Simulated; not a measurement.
# F3KMn, HSE06: a self-consistent calculation at fixed positions

Program: an electronic-structure code (development build), plane waves with its own PAW datasets. The cell is strained, with displaced atoms. It was generated, and needn't be a real material.

## Input

Lengths are in Å, energies in eV and positions fractional. Keys for the starting density, mixing and convergence are left out.

```yaml
crystal:
  lattice:
    - [4.235583, 0.070413, 0.00154]
    - [0.070413, 4.380191, 0.003151]
    - [0.00154, 0.003151, 4.238414]
  atoms:
    - { symbol: F, position: [0.482628, 0.024544, 0.991669] }
    - { symbol: F, position: [0.016866, 0.418049, 0.927698] }
    - { symbol: F, position: [0.012103, 0.936536, 0.528199] }
    - { symbol: K, position: [0.506916, 0.493949, 0.469333] }
    - { symbol: Mn, position: [0.936122, 0.995957, 0.960414], spin: 4.5 }
kpoints:
  mp_grid: { grid: [3, 3, 3], shift: [0, 0, 0] }
magnetization:
  spin_polarized: true
scf:
  occupations: { method: fermi_dirac }
hamiltonian:
  pseudopotentials: { kind: paw }
  xc: hse06
basis:
  ecutwfc: 420
```

## Result

The hybrid ran on the mesh above. Its free energy and density were then corrected to a 4×4×4 mesh, by adding the change that a PBE run showed between the two meshes.

- Free energy: -7866.2437 eV per cell, -1573.2487 eV per atom (its zero depends on the PAW datasets)
- Valence electrons: 45
- k-points at the start of the run: 14
- Spin: collinear
- Total spin moment of the cell: about 5.0 μB

Electrons near each atom are the smooth valence density's integral over a sphere (radii in Å: F 0.96, K 1.40, Mn 1.40). The spheres may overlap, only waves up to 11 Å⁻¹ are summed, and the values aren't ionic charges. The spin moments are the program's own, from other spheres that don't overlap.

| Atom | Electrons | Spin moment, μB |
|---|---|---|
| F 1 | 6.77 | 0.06 |
| F 2 | 6.77 | 0.07 |
| F 3 | 6.78 | 0.07 |
| K 4 | 7.80 | 0.00 |
| Mn 5 | 14.57 | 3.94 |

Long-wave Fourier components of the smooth valence density, as its integral over the cell times exp(-iG·r), in electrons:

| h k l | d, Å | Re | Im |
|---|---|---|---|
| 0 1 0 | 4.378 | 12.2 | -1.60 |
| 0 0 1 | 4.238 | 11.1 | 5.99 |
| 1 0 0 | 4.234 | 11.0 | 3.12 |
| 1 1 0 | 3.095 | 9.25 | 4.13 |
| 0 1 1 | 3.047 | 11.9 | -2.47 |
| 0 1 -1 | 3.043 | 10.4 | -7.66 |
| 1 0 1 | 2.997 | 7.55 | 9.44 |
| 1 -1 0 | 2.995 | 9.67 | 2.64 |
| 1 0 -1 | 2.994 | 8.73 | -3.44 |
| 1 1 1 | 2.501 | -9.96 | 0.50 |
| 1 1 -1 | 2.498 | -9.20 | 0.80 |
| 1 -1 -1 | 2.447 | -6.62 | 6.97 |
| 1 -1 1 | 2.445 | -9.94 | 7.15 |
| 0 2 0 | 2.189 | 21.3 | 6.32 |

This state isn't known to be the ground state.
